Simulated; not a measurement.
# Sr4Mo2Cr2O12, PBE +U: a self-consistent calculation at fixed positions

Program: an electronic-structure code (development build), plane waves with its own PAW datasets. The cell is a known structure type with other elements put in, at an estimated volume. It was generated, and needn't be a real material.

## Input

Lengths are in Å, energies in eV and positions fractional. Keys for the starting density, mixing and convergence are left out.

```yaml
crystal:
  lattice:
    - [-0.00291763, 11.13538926, 0.0]
    - [5.56636586, 0.0, 0.0]
    - [2.78314311, 2.78232347, -3.96011284]
  atoms:
    - { symbol: Sr, position: [0.12577, 0.7515, 0.4998] }
    - { symbol: Sr, position: [0.62577, 0.7515, 0.4998] }
    - { symbol: Sr, position: [0.37423, 0.2485, 0.5002] }
    - { symbol: Sr, position: [0.87423, 0.2485, 0.5002] }
    - { symbol: Mo, position: [0.0, 0.0, 0.0] }
    - { symbol: Mo, position: [0.5, 0.0, 0.0] }
    - { symbol: Cr, position: [0.25, 0.5, 0.0] }
    - { symbol: Cr, position: [0.75, 0.5, 0.0] }
    - { symbol: O, position: [0.11574, 0.2408, 0.50606] }
    - { symbol: O, position: [0.61574, 0.2408, 0.50606] }
    - { symbol: O, position: [0.38426, 0.7592, 0.49394] }
    - { symbol: O, position: [0.88426, 0.7592, 0.49394] }
    - { symbol: O, position: [0.1094, 0.25862, 0.01536] }
    - { symbol: O, position: [0.6094, 0.25862, 0.01536] }
    - { symbol: O, position: [0.3906, 0.74138, 0.98464] }
    - { symbol: O, position: [0.8906, 0.74138, 0.98464] }
    - { symbol: O, position: [0.13343, 0.77728, 0.0164] }
    - { symbol: O, position: [0.63343, 0.77728, 0.0164] }
    - { symbol: O, position: [0.36657, 0.22272, 0.9836] }
    - { symbol: O, position: [0.86657, 0.22272, 0.9836] }
kpoints:
  mp_grid: { grid: [2, 4, 5], shift: [0.5, 0.0, 0.5] }
magnetization:
  spin_polarized: true
scf:
  occupations: { method: gaussian, width: 0.055 }
hamiltonian:
  pseudopotentials: { kind: paw }
  xc: pbe
  hubbard:
    projectors: all-electron-ortho-atomic
    sites:
      - { species: Cr, l: d, u_eff: 1.46 }
      - { species: Mo, l: d, u_eff: 1.96 }
basis:
  ecutwfc: 420
```

## Result

- Free energy: -37666.2210 eV per cell, -1883.3111 eV per atom (its zero depends on the PAW datasets)
- Energy extrapolated to zero smearing: -37666.2183 eV per cell
- Valence electrons: 168
- k-points at the start of the run: 20
- Spin: collinear
- Total spin moment of the cell: about 4.0 μB

Electrons near each atom are the smooth valence density's integral over a sphere (radii in Å: Sr 1.40, Mo 1.40, Cr 1.40, O 0.95). The spheres may overlap, only waves up to 11 Å⁻¹ are summed, and the values aren't ionic charges. The spin moments are the program's own, from other spheres that don't overlap.

| Atom | Electrons | Spin moment, μB |
|---|---|---|
| Sr 1 | 8.05 | 0.00 |
| Sr 2 | 8.05 | 0.00 |
| Sr 3 | 8.05 | 0.00 |
| Sr 4 | 8.05 | 0.00 |
| Mo 5 | 13.59 | -0.45 |
| Mo 6 | 13.59 | -0.45 |
| Cr 7 | 13.89 | 2.25 |
| Cr 8 | 13.89 | 2.25 |
| O 9 | 5.73 | 0.01 |
| O 10 | 5.73 | 0.01 |
| O 11 | 5.73 | 0.01 |
| O 12 | 5.73 | 0.01 |
| O 13 | 5.74 | 0.01 |
| O 14 | 5.74 | 0.01 |
| O 15 | 5.74 | 0.01 |
| O 16 | 5.74 | 0.01 |
| O 17 | 5.74 | 0.01 |
| O 18 | 5.74 | 0.01 |
| O 19 | 5.74 | 0.01 |
| O 20 | 5.74 | 0.01 |

Long-wave Fourier components of the smooth valence density, as its integral over the cell times exp(-iG·r), in electrons:

| h k l | d, Å | Re | Im |
|---|---|---|---|
| 2 0 0 | 4.556 | 2.06 | 0.00 |
| 0 1 1 | 4.554 | -0.15 | 0.00 |
| 2 0 1 | 4.554 | -5.94 | 0.00 |
| 0 1 0 | 4.554 | 1.89 | 0.00 |
| 0 0 1 | 3.960 | 36.4 | 0.00 |
| 2 -1 0 | 3.937 | 35.8 | 0.00 |
| 2 1 1 | 3.936 | 34.9 | 0.00 |
| 2 -1 -1 | 2.793 | 30.7 | 0.00 |
| 2 1 0 | 2.792 | 31.0 | 0.00 |
| 2 -1 1 | 2.792 | 31.1 | 0.00 |
| 2 1 2 | 2.791 | 29.5 | 0.00 |
| 4 0 1 | 2.784 | 32.6 | 0.00 |
| 0 2 1 | 2.783 | 33.2 | 0.00 |
| 2 0 -1 | 2.386 | -2.15 | 0.00 |

This state isn't known to be the ground state.
